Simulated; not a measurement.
# Si4HfMgCo4, r2SCAN: a self-consistent calculation at fixed positions

Program: an electronic-structure code (development build), plane waves with its own PAW datasets. The cell is a crystal's, with a point defect. It was generated, and needn't be a real material.

## Input

Lengths are in Å, energies in eV and positions fractional. Keys for the starting density, mixing and convergence are left out.

```yaml
crystal:
  lattice:
    - [-1.940792, 1.997916, 4.695792]
    - [3.810968, -0.038841, -0.013571]
    - [1.863111, 5.575203, -4.550214]
  atoms:
    - { symbol: Si, position: [0.103719, 0.380648, 0.311211] }
    - { symbol: Si, position: [0.528127, 0.333102, 0.817915] }
    - { symbol: Si, position: [0.434857, 0.651885, 0.17464] }
    - { symbol: Si, position: [0.915624, 0.599304, 0.683466] }
    - { symbol: Hf, position: [0.970557, 0.977117, 0.020079] }
    - { symbol: Mg, position: [0.526602, 0.005071, 0.496715] }
    - { symbol: Co, position: [0.120416, 0.275017, 0.612894] }
    - { symbol: Co, position: [0.600992, 0.248444, 0.130104] }
    - { symbol: Co, position: [0.372484, 0.726566, 0.855934] }
    - { symbol: Co, position: [0.88198, 0.717747, 0.358819] }
kpoints:
  mp_grid: { grid: [4, 5, 3], shift: [0.5, 0.0, 0.5] }
magnetization:
  spin_polarized: false
scf:
  occupations: { method: gaussian, width: 0.0184 }
  lower_state_search: "off"
hamiltonian:
  pseudopotentials: { kind: paw }
  xc: r2scan
basis:
  ecutwfc: 500
```

## Result

- Free energy: -40745.2518 eV per cell, -4074.5252 eV per atom (its zero depends on the PAW datasets)
- Energy extrapolated to zero smearing: -40745.2512 eV per cell
- Valence electrons: 120
- k-points at the start of the run: 30
- Spin: not polarised

Electrons near each atom are the smooth valence density's integral over a sphere (radii in Å: Si 1.40, Hf 1.40, Mg 1.40, Co 1.39). The spheres may overlap, only waves up to 11 Å⁻¹ are summed, and the values aren't ionic charges.

| Atom | Electrons |
|---|---|
| Si 1 | 4.18 |
| Si 2 | 4.39 |
| Si 3 | 4.34 |
| Si 4 | 3.87 |
| Hf 5 | 23.88 |
| Mg 6 | 8.96 |
| Co 7 | 17.34 |
| Co 8 | 17.44 |
| Co 9 | 17.48 |
| Co 10 | 17.30 |

Long-wave Fourier components of the smooth valence density, as its integral over the cell times exp(-iG·r), in electrons:

| h k l | d, Å | Re | Im |
|---|---|---|---|
| 0 0 1 | 6.920 | 13.3 | -4.24 |
| 1 0 0 | 4.887 | 12.0 | 2.54 |
| 1 0 -1 | 4.650 | -30.3 | 6.62 |
| 1 0 1 | 3.552 | 21.2 | -0.24 |
| 1 -1 -1 | 3.534 | 33.4 | 1.27 |
| 0 1 0 | 3.518 | 15.4 | 1.98 |
| 0 0 2 | 3.460 | 16.9 | -5.09 |
| 1 -1 0 | 3.388 | 9.44 | 1.47 |
| 0 1 1 | 3.328 | 12.6 | 0.31 |
| 1 0 -2 | 3.290 | 12.0 | 6.63 |
| 0 1 -1 | 2.974 | 12.7 | 6.62 |
| 1 -1 -2 | 2.951 | 10.4 | 8.48 |
| 1 -1 1 | 2.713 | -21.5 | -4.74 |
| 0 1 2 | 2.658 | -20.2 | -9.89 |

This state isn't known to be the ground state.
